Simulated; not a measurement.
# Zn10Ca4, PBE: a self-consistent calculation at fixed positions

Program: an electronic-structure code (development build), plane waves with its own PAW datasets. The cell is a known structure type with other elements put in, at an estimated volume. It was generated, and needn't be a real material.

## Input

Lengths are in Å, energies in eV and positions fractional. Keys for the starting density, mixing and convergence are left out.

```yaml
crystal:
  lattice:
    - [0.0, 0.0, 6.134133]
    - [6.983945, -3.575018, 3.067067]
    - [6.983945, 3.575018, -3.067067]
  atoms:
    - { symbol: Zn, position: [0.25, 0.26, 0.26] }
    - { symbol: Zn, position: [0.25, 0.74, 0.74] }
    - { symbol: Zn, position: [0.75, 0.74, 0.74] }
    - { symbol: Zn, position: [0.75, 0.26, 0.26] }
    - { symbol: Zn, position: [0.25, 0.5, 0.5] }
    - { symbol: Zn, position: [0.75, 0.5, 0.5] }
    - { symbol: Ca, position: [0.755, 0.367, 0.877] }
    - { symbol: Ca, position: [0.245, 0.633, 0.123] }
    - { symbol: Ca, position: [0.745, 0.877, 0.367] }
    - { symbol: Ca, position: [0.255, 0.123, 0.633] }
    - { symbol: Zn, position: [0.155, 0.922, 0.232] }
    - { symbol: Zn, position: [0.845, 0.078, 0.768] }
    - { symbol: Zn, position: [0.345, 0.232, 0.922] }
    - { symbol: Zn, position: [0.655, 0.768, 0.078] }
kpoints:
  mp_grid: { grid: [4, 3, 3], shift: [0.5, 0.5, 0.5] }
magnetization:
  spin_polarized: false
scf:
  occupations: { method: fermi_dirac }
  lower_state_search: "off"
hamiltonian:
  pseudopotentials: { kind: paw }
  xc: pbe
basis:
  ecutwfc: 420
```

## Result

- Free energy: -40457.0307 eV per cell, -2889.7879 eV per atom (its zero depends on the PAW datasets)
- Energy extrapolated to zero smearing: -40456.9120 eV per cell
- Valence electrons: 160
- k-points at the start of the run: 12
- Spin: not polarised

Electrons near each atom are the smooth valence density's integral over a sphere (radii in Å: Zn 1.40, Ca 1.40). The spheres may overlap, only waves up to 11 Å⁻¹ are summed, and the values aren't ionic charges.

| Atom | Electrons |
|---|---|
| Zn 1 | 11.10 |
| Zn 2 | 11.10 |
| Zn 3 | 11.10 |
| Zn 4 | 11.10 |
| Zn 5 | 11.13 |
| Zn 6 | 11.13 |
| Ca 7 | 8.55 |
| Ca 8 | 8.55 |
| Ca 9 | 8.55 |
| Ca 10 | 8.55 |
| Zn 11 | 11.06 |
| Zn 12 | 11.06 |
| Zn 13 | 11.06 |
| Zn 14 | 11.06 |

Long-wave Fourier components of the smooth valence density, as its integral over the cell times exp(-iG·r), in electrons:

| h k l | d, Å | Re | Im |
|---|---|---|---|
| 0 1 1 | 6.984 | 4.71 | 0.00 |
| 0 0 1 | 6.365 | -2.08 | 0.00 |
| 0 1 0 | 6.365 | -2.08 | 0.00 |
| 0 1 2 | 3.902 | -9.87 | 0.00 |
| 0 2 1 | 3.902 | -9.87 | 0.00 |
| 1 0 -2 | 3.874 | 0.91 | 0.00 |
| 1 1 1 | 3.874 | 0.92 | 0.00 |
| 1 2 0 | 3.874 | -0.91 | 0.00 |
| 1 -1 -1 | 3.874 | -0.92 | 0.00 |
| 0 1 -1 | 3.575 | 16.3 | 0.00 |
| 0 2 2 | 3.492 | 15.5 | 0.00 |
| 0 0 2 | 3.182 | -25.2 | 0.00 |
| 0 2 0 | 3.182 | -25.2 | 0.00 |
| 2 1 -1 | 3.067 | 5.82 | 0.00 |

This state isn't known to be the ground state.
